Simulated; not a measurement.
# Sn2AgI, PBE: a self-consistent calculation at fixed positions

Program: an electronic-structure code (development build), plane waves with its own PAW datasets. The cell is a known structure type with other elements put in, then strained and with its atoms displaced. It was generated, and needn't be a real material.

## Input

Lengths are in Å, energies in eV and positions fractional. Keys for the starting density, mixing and convergence are left out.

```yaml
crystal:
  lattice:
    - [0.010482, 3.618473, 3.617409]
    - [3.624591, 0.00759, 3.620302]
    - [3.628549, 3.625322, 0.003632]
  atoms:
    - { symbol: Sn, position: [0.234157, 0.289939, 0.2511] }
    - { symbol: Sn, position: [0.767521, 0.740796, 0.755235] }
    - { symbol: Ag, position: [0.97793, 0.003269, 0.99133] }
    - { symbol: I, position: [0.480531, 0.503994, 0.493312] }
kpoints:
  mp_grid: { grid: [4, 4, 4], shift: [0.0, 0.5, 0.0] }
magnetization:
  spin_polarized: false
scf:
  occupations: { method: fermi_dirac }
  lower_state_search: "off"
hamiltonian:
  pseudopotentials: { kind: paw }
  xc: pbe
basis:
  ecutwfc: 420
```

## Result

- Free energy: -27150.2560 eV per cell, -6787.5640 eV per atom (its zero depends on the PAW datasets)
- Energy extrapolated to zero smearing: -27150.2278 eV per cell
- Valence electrons: 64
- k-points at the start of the run: 32
- Spin: not polarised

Electrons near each atom are the smooth valence density's integral over a sphere (radii in Å: Sn 1.40, Ag 1.40, I 1.40). The spheres may overlap, only waves up to 11 Å⁻¹ are summed, and the values aren't ionic charges.

| Atom | Electrons |
|---|---|
| Sn 1 | 12.15 |
| Sn 2 | 12.14 |
| Ag 3 | 18.02 |
| I 4 | 15.17 |

Long-wave Fourier components of the smooth valence density, as its integral over the cell times exp(-iG·r), in electrons:

| h k l | d, Å | Re | Im |
|---|---|---|---|
| 1 1 1 | 4.187 | 3.20 | 0.78 |
| 0 0 1 | 4.181 | 2.81 | 0.29 |
| 0 1 0 | 4.175 | -0.57 | 0.32 |
| 1 0 0 | 4.171 | 4.64 | 0.55 |
| 0 1 1 | 3.621 | 7.42 | 2.84 |
| 1 0 1 | 3.618 | 6.83 | 5.10 |
| 1 1 0 | 3.617 | 7.08 | 4.71 |
| 1 1 2 | 2.565 | 33.2 | 2.11 |
| 1 2 1 | 2.561 | 32.9 | -0.28 |
| 2 1 1 | 2.558 | 32.7 | 3.89 |
| 0 1 -1 | 2.558 | 33.4 | -2.46 |
| 1 0 -1 | 2.557 | 33.5 | 1.83 |
| 1 -1 0 | 2.554 | 32.9 | 4.25 |
| 1 2 2 | 2.187 | -0.04 | 1.27 |

This state isn't known to be the ground state.
